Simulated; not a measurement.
# Pt2Br12Rb4, PBEsol: a self-consistent calculation at fixed positions

Program: an electronic-structure code (development build), plane waves with its own PAW datasets. The cell is disordered. It was generated, and needn't be a real material.

## Input

Lengths are in Å, energies in eV and positions fractional. Keys for the starting density, mixing and convergence are left out.

```yaml
crystal:
  lattice:
    - [8.943386, 1.905245, 0.013173]
    - [-1.326067, 9.847296, -0.508718]
    - [1.358236, -0.976731, 7.428665]
  atoms:
    - { symbol: Pt, position: [0.015934, 0.572217, 0.817921] }
    - { symbol: Pt, position: [0.633778, 0.177765, 0.585475] }
    - { symbol: Br, position: [0.034131, 0.616374, 0.210687] }
    - { symbol: Br, position: [0.462133, 0.100991, 0.918171] }
    - { symbol: Br, position: [0.87359, 0.494216, 0.486336] }
    - { symbol: Br, position: [0.204271, 0.648948, 0.501575] }
    - { symbol: Br, position: [0.287498, 0.260853, 0.689286] }
    - { symbol: Br, position: [0.778421, 0.087793, 0.943166] }
    - { symbol: Br, position: [0.344845, 0.494045, 0.14407] }
    - { symbol: Br, position: [0.324675, 0.894786, 0.681155] }
    - { symbol: Br, position: [0.492171, 0.294088, 0.306376] }
    - { symbol: Br, position: [0.379575, 0.035252, 0.368042] }
    - { symbol: Br, position: [0.163788, 0.844988, 0.020596] }
    - { symbol: Br, position: [0.645081, 0.870069, 0.644538] }
    - { symbol: Rb, position: [0.999564, 0.969427, 0.493259] }
    - { symbol: Rb, position: [0.086102, 0.236112, 0.12425] }
    - { symbol: Rb, position: [0.69672, 0.792928, 0.140507] }
    - { symbol: Rb, position: [0.501403, 0.554178, 0.716844] }
kpoints:
  mp_grid: { grid: [2, 2, 3], shift: [0.5, 0.5, 0.0] }
magnetization:
  spin_polarized: false
scf:
  occupations: { method: methfessel_paxton, width: 0.0301 }
  lower_state_search: "off"
hamiltonian:
  pseudopotentials: { kind: paw }
  xc: pbesol
basis:
  ecutwfc: 420
```

## Result

- Free energy: -70474.4615 eV per cell, -3915.2479 eV per atom (its zero depends on the PAW datasets)
- Energy extrapolated to zero smearing: -70474.4619 eV per cell
- Valence electrons: 156
- k-points at the start of the run: 6
- Spin: not polarised

Electrons near each atom are the smooth valence density's integral over a sphere (radii in Å: Pt 1.40, Br 1.40, Rb 1.40). The spheres may overlap, only waves up to 11 Å⁻¹ are summed, and the values aren't ionic charges.

| Atom | Electrons |
|---|---|
| Pt 1 | 16.47 |
| Pt 2 | 16.49 |
| Br 3 | 5.92 |
| Br 4 | 5.86 |
| Br 5 | 5.92 |
| Br 6 | 5.92 |
| Br 7 | 5.91 |
| Br 8 | 5.96 |
| Br 9 | 5.93 |
| Br 10 | 5.85 |
| Br 11 | 5.85 |
| Br 12 | 5.90 |
| Br 13 | 5.90 |
| Br 14 | 5.99 |
| Rb 15 | 7.44 |
| Rb 16 | 7.43 |
| Rb 17 | 7.42 |
| Rb 18 | 7.44 |

Long-wave Fourier components of the smooth valence density, as its integral over the cell times exp(-iG·r), in electrons:

| h k l | d, Å | Re | Im |
|---|---|---|---|
| 0 1 0 | 9.689 | 1.71 | -2.18 |
| 1 0 0 | 8.988 | -2.31 | -5.88 |
| 0 0 1 | 7.354 | -10.9 | 18.4 |
| 1 1 0 | 6.980 | -14.7 | 31.4 |
| 0 1 -1 | 6.578 | -5.36 | 10.1 |
| 1 -1 0 | 6.258 | -25.5 | -11.3 |
| 1 0 1 | 6.228 | 8.79 | -12.3 |
| 1 -1 1 | 5.513 | 10.9 | -7.99 |
| 0 1 1 | 5.332 | -7.97 | 6.69 |
| 1 0 -1 | 5.273 | 18.8 | -3.45 |
| 1 1 -1 | 5.125 | -4.65 | -1.71 |
| 1 1 1 | 5.002 | -17.2 | -6.19 |
| 0 2 0 | 4.844 | 6.26 | -24.7 |
| 0 2 -1 | 4.516 | -15.6 | -10.3 |

This state isn't known to be the ground state.
